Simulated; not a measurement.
# C2H4Cl2F2, PBE: a self-consistent calculation at fixed positions

Program: an electronic-structure code (development build), plane waves with its own PAW datasets. The cell is a slab in vacuum. It was generated, and needn't be a real material.

## Input

Lengths are in Å, energies in eV and positions fractional. Keys for the starting density, mixing and convergence are left out.

```yaml
crystal:
  lattice:
    - [4.151725, 0.0, 0.0]
    - [0.020704, -5.028277, 0.0]
    - [0.0, 0.0, 15.240177]
  atoms:
    - { symbol: C, position: [0.124402, 0.055465, 0.29109] }
    - { symbol: C, position: [0.645706, 0.516505, 0.127975] }
    - { symbol: H, position: [0.387596, 0.026397, 0.276333] }
    - { symbol: H, position: [0.888716, 0.56214, 0.149102] }
    - { symbol: H, position: [0.116315, 0.240118, 0.3194] }
    - { symbol: H, position: [0.60263, 0.339145, 0.101401] }
    - { symbol: Cl, position: [0.993428, 0.784882, 0.36188] }
    - { symbol: Cl, position: [0.505531, 0.770827, 0.058624] }
    - { symbol: F, position: [0.93456, 0.049317, 0.213309] }
    - { symbol: F, position: [0.468511, 0.533335, 0.205311] }
kpoints:
  mp_grid: { grid: [4, 4, 1], shift: [0.0, 0.5, 0.0] }
magnetization:
  spin_polarized: false
scf:
  occupations: { method: fermi_dirac }
  lower_state_search: "off"
hamiltonian:
  pseudopotentials: { kind: paw }
  xc: pbe
basis:
  ecutwfc: 420
```

## Result

- Free energy: -4341.0854 eV per cell, -434.1085 eV per atom (its zero depends on the PAW datasets)
- Energy extrapolated to zero smearing: -4341.0854 eV per cell
- Valence electrons: 40
- k-points at the start of the run: 8
- Spin: not polarised

Electrons near each atom are the smooth valence density's integral over a sphere (radii in Å: C 1.06, H 0.66, Cl 1.28, F 0.96). The spheres may overlap, only waves up to 11 Å⁻¹ are summed, and the values aren't ionic charges.

| Atom | Electrons |
|---|---|
| C 1 | 4.56 |
| C 2 | 4.81 |
| H 3 | 0.84 |
| H 4 | 0.89 |
| H 5 | 0.97 |
| H 6 | 1.01 |
| Cl 7 | 6.28 |
| Cl 8 | 6.37 |
| F 9 | 6.77 |
| F 10 | 6.81 |

Long-wave Fourier components of the smooth valence density, as its integral over the cell times exp(-iG·r), in electrons:

| h k l | d, Å | Re | Im |
|---|---|---|---|
| 0 0 1 | 15.240 | 7.95 | -30.8 |
| 0 0 2 | 7.620 | -12.8 | -7.18 |
| 0 0 3 | 5.080 | -1.74 | 1.56 |
| 0 1 0 | 5.028 | 1.23 | 8.13 |
| 0 1 1 | 4.775 | -0.86 | 0.36 |
| 0 1 -1 | 4.775 | -7.76 | 3.61 |
| 0 1 2 | 4.197 | -3.30 | 11.4 |
| 0 1 -2 | 4.197 | -2.13 | -2.11 |
| 1 0 0 | 4.152 | -0.16 | 1.82 |
| 1 0 1 | 4.006 | -8.89 | 1.01 |
| 1 0 -1 | 4.006 | -10.5 | 5.61 |
| 0 0 4 | 3.810 | 0.24 | 0.84 |
| 1 0 2 | 3.646 | -0.73 | 11.8 |
| 1 0 -2 | 3.646 | -10.3 | -9.28 |

This state isn't known to be the ground state.
